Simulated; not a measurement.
# DyGe6Mn6, PBE: a self-consistent calculation at fixed positions

Program: an electronic-structure code (development build), plane waves with its own PAW datasets. The cell matches entry 1006149 of the Crystallography Open Database, at 1.016 times its volume per atom.

## Input

Lengths are in Å, energies in eV and positions fractional. Keys for the starting density, mixing and convergence are left out.

```yaml
crystal:
  lattice:
    - [2.626824, 4.54979, 0.0]
    - [-2.626824, 4.54979, 0.0]
    - [0.0, 0.0, 8.208422]
  atoms:
    - { symbol: Dy, position: [0.0, 0.0, 0.0] }
    - { symbol: Ge, position: [0.3333, 0.3334, 0.5] }
    - { symbol: Ge, position: [0.6666, 0.6667, 0.5] }
    - { symbol: Ge, position: [0.3333, 0.3334, 0.0] }
    - { symbol: Ge, position: [0.6666, 0.6667, 0.0] }
    - { symbol: Ge, position: [0.0, 0.0, 0.3454] }
    - { symbol: Ge, position: [0.0, 0.0, 0.6546] }
    - { symbol: Mn, position: [0.5, 0.5, 0.2501] }
    - { symbol: Mn, position: [0.5, 0.0, 0.2501] }
    - { symbol: Mn, position: [0.0, 0.5, 0.2501] }
    - { symbol: Mn, position: [0.0, 0.5, 0.7499] }
    - { symbol: Mn, position: [0.5, 0.0, 0.7499] }
    - { symbol: Mn, position: [0.5, 0.5, 0.7499] }
kpoints:
  mp_grid: { grid: [4, 4, 3], shift: [0.0, 0.0, 0.5] }
magnetization:
  spin_polarized: false
scf:
  occupations: { method: fermi_dirac }
  lower_state_search: "off"
hamiltonian:
  pseudopotentials: { kind: paw }
  xc: pbe
basis:
  ecutwfc: 420
```

## Result

- Free energy: -59766.6097 eV per cell, -4597.4315 eV per atom (its zero depends on the PAW datasets)
- Energy extrapolated to zero smearing: -59765.9079 eV per cell
- Valence electrons: 194
- k-points at the start of the run: 14
- Spin: not polarised

Electrons near each atom are the smooth valence density's integral over a sphere (radii in Å: Dy 1.40, Ge 1.40, Mn 1.40). The spheres may overlap, only waves up to 11 Å⁻¹ are summed, and the values aren't ionic charges.

| Atom | Electrons |
|---|---|
| Dy 1 | 17.98 |
| Ge 2 | 13.11 |
| Ge 3 | 13.11 |
| Ge 4 | 13.21 |
| Ge 5 | 13.21 |
| Ge 6 | 12.98 |
| Ge 7 | 12.98 |
| Mn 8 | 14.72 |
| Mn 9 | 14.72 |
| Mn 10 | 14.72 |
| Mn 11 | 14.72 |
| Mn 12 | 14.72 |
| Mn 13 | 14.72 |

Long-wave Fourier components of the smooth valence density, as its integral over the cell times exp(-iG·r), in electrons:

| h k l | d, Å | Re | Im |
|---|---|---|---|
| 0 0 1 | 8.208 | 3.65 | 0.00 |
| 0 1 0 | 4.550 | -9.30 | 0.01 |
| 1 0 0 | 4.550 | -9.30 | -0.01 |
| 1 1 0 | 4.550 | -9.29 | 0.00 |
| 0 0 2 | 4.104 | -21.2 | 0.00 |
| 0 1 1 | 3.979 | 2.50 | 0.00 |
| 0 1 -1 | 3.979 | 2.50 | 0.00 |
| 1 0 1 | 3.979 | 2.50 | 0.00 |
| 1 0 -1 | 3.979 | 2.50 | 0.00 |
| 1 1 1 | 3.979 | 2.50 | 0.00 |
| 1 1 -1 | 3.979 | 2.50 | 0.00 |
| 0 1 2 | 3.047 | 7.28 | 0.01 |
| 0 1 -2 | 3.047 | 7.28 | 0.01 |
| 1 0 2 | 3.047 | 7.28 | -0.01 |

This state isn't known to be the ground state.
